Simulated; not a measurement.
# Sn7O16, PBE +U: a self-consistent calculation at fixed positions

Program: an electronic-structure code (development build), plane waves with its own PAW datasets. The cell is a crystal's, with a point defect. It was generated, and needn't be a real material.

## Input

Lengths are in Å, energies in eV and positions fractional. Keys for the starting density, mixing and convergence are left out.

```yaml
crystal:
  lattice:
    - [4.76240789, 4.76240789, 0.0]
    - [-4.76240789, 4.76240789, 0.0]
    - [0.0, 0.0, 6.28637841]
  atoms:
    - { symbol: Sn, position: [0.0, 0.0, 0.5] }
    - { symbol: Sn, position: [0.5, 0.5, 0.0] }
    - { symbol: Sn, position: [0.5, 0.5, 0.5] }
    - { symbol: Sn, position: [0.5, 0.0, 0.25] }
    - { symbol: Sn, position: [0.5, 0.0, 0.75] }
    - { symbol: Sn, position: [0.0, 0.5, 0.25] }
    - { symbol: Sn, position: [0.0, 0.5, 0.75] }
    - { symbol: O, position: [0.301490403, 0.0, 0.0], spin: 1.0 }
    - { symbol: O, position: [0.304, 0.0, 0.5] }
    - { symbol: O, position: [0.804, 0.5, 0.0] }
    - { symbol: O, position: [0.804, 0.5, 0.5] }
    - { symbol: O, position: [0.698509597, 0.0, 0.0], spin: 1.0 }
    - { symbol: O, position: [0.696, 0.0, 0.5] }
    - { symbol: O, position: [0.196, 0.5, 0.0] }
    - { symbol: O, position: [0.196, 0.5, 0.5] }
    - { symbol: O, position: [0.5, 0.696, 0.25] }
    - { symbol: O, position: [0.5, 0.696, 0.75] }
    - { symbol: O, position: [0.0, 0.194385895, 0.247941193] }
    - { symbol: O, position: [0.0, 0.194385895, 0.752058807] }
    - { symbol: O, position: [0.5, 0.304, 0.25] }
    - { symbol: O, position: [0.5, 0.304, 0.75] }
    - { symbol: O, position: [0.0, 0.805614105, 0.247941193] }
    - { symbol: O, position: [0.0, 0.805614105, 0.752058807] }
kpoints:
  mp_grid: { grid: [3, 3, 3], shift: [0.5, 0.5, 0.5] }
magnetization:
  spin_polarized: true
scf:
  occupations: { method: fermi_dirac, width: 0.0153 }
hamiltonian:
  pseudopotentials: { kind: paw }
  xc: pbe
  hubbard:
    projectors: all-electron-ortho-atomic
    sites: [{ species: O, l: p, u_eff: 7.21 }]
basis:
  ecutwfc: 420
total_charge: -2
```

## Result

- Free energy: -51177.8117 eV per cell, -2225.1222 eV per atom (its zero depends on the PAW datasets)
- Energy extrapolated to zero smearing: -51177.8117 eV per cell
- Valence electrons: 196
- k-points at the start of the run: 14 (the crystal's symmetry wasn't imposed)
- Spin: collinear
- Total spin moment of the cell: about 0.0 μB

Electrons near each atom are the smooth valence density's integral over a sphere (radii in Å: Sn 1.40, O 0.95). The spheres may overlap, only waves up to 11 Å⁻¹ are summed, and the values aren't ionic charges. The spin moments are the program's own, from other spheres that don't overlap.

| Atom | Electrons | Spin moment, μB |
|---|---|---|
| Sn 1 | 12.69 | 0.00 |
| Sn 2 | 12.70 | 0.00 |
| Sn 3 | 12.72 | 0.00 |
| Sn 4 | 12.72 | -0.02 |
| Sn 5 | 12.69 | -0.02 |
| Sn 6 | 12.70 | 0.00 |
| Sn 7 | 12.72 | 0.00 |
| O 8 | 5.61 | 0.53 |
| O 9 | 5.90 | -0.01 |
| O 10 | 5.90 | 0.00 |
| O 11 | 5.90 | 0.00 |
| O 12 | 5.61 | 0.53 |
| O 13 | 5.90 | -0.01 |
| O 14 | 5.90 | 0.00 |
| O 15 | 5.90 | 0.00 |
| O 16 | 5.90 | -0.01 |
| O 17 | 5.90 | -0.01 |
| O 18 | 5.53 | -0.82 |
| O 19 | 5.76 | 0.01 |
| O 20 | 5.91 | -0.02 |
| O 21 | 5.90 | -0.01 |
| O 22 | 5.77 | 0.01 |
| O 23 | 5.76 | 0.01 |

Long-wave Fourier components of the smooth valence density, as its integral over the cell times exp(-iG·r), in electrons:

| h k l | d, Å | Re | Im |
|---|---|---|---|
| 0 1 0 | 6.735 | -11.7 | 0.33 |
| 1 0 0 | 6.735 | -11.4 | 0.00 |
| 0 0 1 | 6.286 | -11.4 | 0.35 |
| 1 1 0 | 4.762 | -10.1 | 0.34 |
| 1 -1 0 | 4.762 | -10.1 | -0.34 |
| 0 1 1 | 4.596 | -9.94 | 0.09 |
| 0 1 -1 | 4.596 | -10.7 | -0.11 |
| 1 0 1 | 4.596 | -9.85 | 0.38 |
| 1 0 -1 | 4.596 | -9.85 | -0.38 |
| 1 1 1 | 3.796 | -8.74 | 0.08 |
| 1 1 -1 | 3.796 | -9.36 | -0.10 |
| 1 -1 1 | 3.796 | -9.36 | 0.10 |
| 1 -1 -1 | 3.796 | -8.74 | -0.08 |
| 0 2 0 | 3.368 | 69.4 | 0.25 |

This state isn't known to be the ground state.
